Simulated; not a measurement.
# Cu10Sr2, r2SCAN: a self-consistent calculation at fixed positions

Program: an electronic-structure code (development build), plane waves with its own PAW datasets. The cell is a slab in vacuum. It was generated, and needn't be a real material.

## Input

Lengths are in Å, energies in eV and positions fractional. Keys for the starting density, mixing and convergence are left out.

```yaml
crystal:
  lattice:
    - [9.184906, 0.0, 0.0]
    - [0.234227, 3.974735, 0.0]
    - [0.0, 0.0, 17.933608]
  atoms:
    - { symbol: Cu, position: [0.436179, 0.076301, 0.048818] }
    - { symbol: Cu, position: [0.97419, 0.939701, 0.172849] }
    - { symbol: Cu, position: [0.769646, 0.990968, 0.036155] }
    - { symbol: Cu, position: [0.294668, 0.029639, 0.166431] }
    - { symbol: Sr, position: [0.130197, 0.117285, 0.051972] }
    - { symbol: Sr, position: [0.645792, 0.989763, 0.168277] }
    - { symbol: Cu, position: [0.61305, 0.631399, 0.04983] }
    - { symbol: Cu, position: [0.135579, 0.48708, 0.179806] }
    - { symbol: Cu, position: [0.409174, 0.607953, 0.089134] }
    - { symbol: Cu, position: [0.893145, 0.473833, 0.242202] }
    - { symbol: Cu, position: [0.863048, 0.487779, 0.114809] }
    - { symbol: Cu, position: [0.364961, 0.450075, 0.261826] }
kpoints:
  mp_grid: { grid: [2, 5, 1], shift: [0.0, 0.5, 0.0] }
magnetization:
  spin_polarized: false
scf:
  occupations: { method: cold, width: 0.2013 }
  lower_state_search: "off"
hamiltonian:
  pseudopotentials: { kind: paw }
  xc: r2scan
basis:
  ecutwfc: 500
```

## Result

- Free energy: -73413.1681 eV per cell, -6117.7640 eV per atom (its zero depends on the PAW datasets)
- Energy extrapolated to zero smearing: -73413.1580 eV per cell
- Valence electrons: 210
- k-points at the start of the run: 6
- Spin: not polarised

Electrons near each atom are the smooth valence density's integral over a sphere (radii in Å: Cu 1.40, Sr 1.40). The spheres may overlap, only waves up to 11 Å⁻¹ are summed, and the values aren't ionic charges.

| Atom | Electrons |
|---|---|
| Cu 1 | 19.03 |
| Cu 2 | 18.75 |
| Cu 3 | 18.64 |
| Cu 4 | 18.67 |
| Sr 5 | 8.19 |
| Sr 6 | 8.20 |
| Cu 7 | 19.21 |
| Cu 8 | 18.69 |
| Cu 9 | 19.38 |
| Cu 10 | 18.42 |
| Cu 11 | 18.72 |
| Cu 12 | 18.13 |

Long-wave Fourier components of the smooth valence density, as the integral over the cell of the density times exp(-iG·r), in electrons:

| h k l | d, Å | Re | Im |
|---|---|---|---|
| 0 0 1 | 17.934 | 124 | -137 |
| 1 0 0 | 9.169 | -4.15 | -3.17 |
| 0 0 2 | 8.967 | -8.45 | -122 |
| 1 0 1 | 8.164 | -29.5 | -2.92 |
| 1 0 -1 | 8.164 | -1.68 | 22.9 |
| 1 0 2 | 6.411 | -40.5 | 23.6 |
| 1 0 -2 | 6.411 | -35.2 | 30.2 |
| 0 0 3 | 5.978 | -31.6 | -37.2 |
| 1 0 3 | 5.008 | -24.5 | 52.2 |
| 1 0 -3 | 5.008 | -56.9 | -6.66 |
| 2 0 0 | 4.585 | 1.29 | 49.0 |
| 0 0 4 | 4.483 | 7.65 | -18.0 |
| 2 0 1 | 4.442 | 40.9 | 12.8 |
| 2 0 -1 | 4.442 | -40.7 | 17.7 |

This state isn't known to be the ground state.
